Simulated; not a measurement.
# SbBa2O6Nd, r2SCAN: a self-consistent calculation at fixed positions

Program: an electronic-structure code (development build), plane waves with its own PAW datasets. The cell is strained, with displaced atoms. It was generated, and needn't be a real material.

## Input

Lengths are in Å, energies in eV and positions fractional. Keys for the starting density, mixing and convergence are left out.

```yaml
crystal:
  lattice:
    - [0.126834, 4.281922, 4.454745]
    - [4.240579, 0.055351, 4.526228]
    - [4.325749, 4.438574, -0.029819]
  atoms:
    - { symbol: Sb, position: [0.964898, 0.974753, 0.0286] }
    - { symbol: Ba, position: [0.284735, 0.245118, 0.247442] }
    - { symbol: Ba, position: [0.744339, 0.74376, 0.743124] }
    - { symbol: O, position: [0.74383, 0.246878, 0.232931] }
    - { symbol: O, position: [0.234714, 0.760738, 0.241313] }
    - { symbol: O, position: [0.247455, 0.749171, 0.778768] }
    - { symbol: O, position: [0.775533, 0.249101, 0.784585] }
    - { symbol: O, position: [0.22761, 0.270009, 0.726529] }
    - { symbol: O, position: [0.737353, 0.754499, 0.266359] }
    - { symbol: Nd, position: [0.479177, 0.476991, 0.520287] }
kpoints:
  mp_grid: { grid: [4, 4, 4], shift: [0.0, 0.0, 0.0] }
magnetization:
  spin_polarized: false
scf:
  occupations: { method: fermi_dirac }
  lower_state_search: standard
hamiltonian:
  pseudopotentials: { kind: paw }
  xc: r2scan
basis:
  ecutwfc: 500
```

## Result

- Free energy: -29193.3748 eV per cell, -2919.3375 eV per atom (its zero depends on the PAW datasets)
- Energy extrapolated to zero smearing: -29193.2504 eV per cell
- Valence electrons: 85
- k-points at the start of the run: 36
- Spin: not polarised

Electrons near each atom are the smooth valence density's integral over a sphere (radii in Å: Sb 1.40, Ba 1.40, O 0.95, Nd 1.40). The spheres may overlap, only waves up to 11 Å⁻¹ are summed, and the values aren't ionic charges.

| Atom | Electrons |
|---|---|
| Sb 1 | 13.61 |
| Ba 2 | 7.33 |
| Ba 3 | 7.32 |
| O 4 | 5.73 |
| O 5 | 5.67 |
| O 6 | 5.71 |
| O 7 | 5.74 |
| O 8 | 5.68 |
| O 9 | 5.70 |
| Nd 10 | 11.84 |

Long-wave Fourier components of the smooth valence density, as its integral over the cell times exp(-iG·r), in electrons:

| h k l | d, Å | Re | Im |
|---|---|---|---|
| 0 0 1 | 5.126 | 2.95 | -1.00 |
| 1 1 1 | 5.083 | 8.82 | 0.41 |
| 0 1 0 | 4.986 | 1.36 | 0.36 |
| 1 0 0 | 4.881 | 1.40 | 1.28 |
| 1 1 0 | 4.504 | 18.8 | 6.80 |
| 1 0 1 | 4.328 | 20.0 | 3.67 |
| 0 1 1 | 4.216 | 19.6 | -2.31 |
| 0 1 -1 | 3.158 | 13.5 | 5.88 |
| 1 1 2 | 3.098 | 14.5 | 3.32 |
| 1 2 1 | 3.094 | 12.5 | 3.65 |
| 2 1 1 | 3.085 | 12.9 | 5.00 |
| 1 0 -1 | 3.062 | 12.5 | 3.40 |
| 1 -1 0 | 2.947 | 12.4 | 1.16 |
| 1 1 -1 | 2.712 | 3.58 | 2.12 |

This state isn't known to be the ground state.
